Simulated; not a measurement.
# O7Mg2P2, PBE: a self-consistent calculation at fixed positions

Program: an electronic-structure code (development build), plane waves with its own PAW datasets. The cell is a slab in vacuum. It was generated, and needn't be a real material.

## Input

Lengths are in Å, energies in eV and positions fractional. Keys for the starting density, mixing and convergence are left out.

```yaml
crystal:
  lattice:
    - [4.702516, 0.0, 0.0]
    - [0.875953, -5.307816, 0.0]
    - [0.0, 0.0, 19.50316517]
  atoms:
    - { symbol: O, position: [0.051781, 0.95927, 0.40736119] }
    - { symbol: O, position: [0.437559, 0.937211, 0.51123092] }
    - { symbol: O, position: [0.715032, 0.596317, 0.38754789] }
    - { symbol: O, position: [0.904385, 0.721663, 0.5698544] }
    - { symbol: O, position: [0.33925, 0.333267, 0.42873928] }
    - { symbol: Mg, position: [0.622378, 0.571758, 0.48799508] }
    - { symbol: Mg, position: [0.711043, 0.072896, 0.58725127] }
    - { symbol: P, position: [0.182045, 0.124535, 0.46399885] }
    - { symbol: P, position: [0.126586, 0.529148, 0.61245211] }
    - { symbol: O, position: [0.916522, 0.267992, 0.51533221] }
    - { symbol: O, position: [0.410236, 0.394892, 0.56551299] }
kpoints:
  mp_grid: { grid: [4, 4, 1], shift: [0.5, 0.0, 0.0] }
magnetization:
  spin_polarized: false
scf:
  occupations: { method: fermi_dirac }
hamiltonian:
  pseudopotentials: { kind: paw }
  xc: pbe
basis:
  ecutwfc: 420
efield:
  axis: 3
  dipole_correction: true
```

## Result

- Free energy: -9328.4027 eV per cell, -848.0366 eV per atom (its zero depends on the PAW datasets)
- Energy extrapolated to zero smearing: -9328.2335 eV per cell
- Valence electrons: 72
- k-points at the start of the run: 8
- Spin: not polarised

Electrons near each atom are the smooth valence density's integral over a sphere (radii in Å: O 0.95, Mg 1.40, P 1.39). The spheres may overlap, only waves up to 11 Å⁻¹ are summed, and the values aren't ionic charges.

| Atom | Electrons |
|---|---|
| O 1 | 5.59 |
| O 2 | 5.76 |
| O 3 | 5.18 |
| O 4 | 5.82 |
| O 5 | 5.68 |
| Mg 6 | 9.42 |
| Mg 7 | 9.22 |
| P 8 | 7.74 |
| P 9 | 5.95 |
| O 10 | 5.79 |
| O 11 | 5.74 |

Long-wave Fourier components of the smooth valence density, as the integral over the cell of the density times exp(-iG·r), in electrons:

| h k l | d, Å | Re | Im |
|---|---|---|---|
| 0 0 1 | 19.503 | -64.3 | 2.41 |
| 0 0 2 | 9.752 | 44.5 | -4.31 |
| 0 0 3 | 6.501 | -20.7 | 5.63 |
| 0 1 0 | 5.308 | -3.96 | -3.34 |
| 0 1 1 | 5.122 | 4.68 | 4.58 |
| 0 1 -1 | 5.122 | 1.83 | 2.55 |
| 0 0 4 | 4.876 | 1.00 | -6.50 |
| 0 1 2 | 4.662 | -3.78 | -5.88 |
| 0 1 -2 | 4.662 | 0.14 | -1.91 |
| 1 0 0 | 4.640 | -3.92 | 8.45 |
| 1 0 1 | 4.514 | 1.95 | -7.47 |
| 1 0 -1 | 4.514 | 7.16 | -7.33 |
| 1 0 2 | 4.190 | -0.44 | 5.03 |
| 1 0 -2 | 4.190 | -11.5 | 4.27 |

This state isn't known to be the ground state.
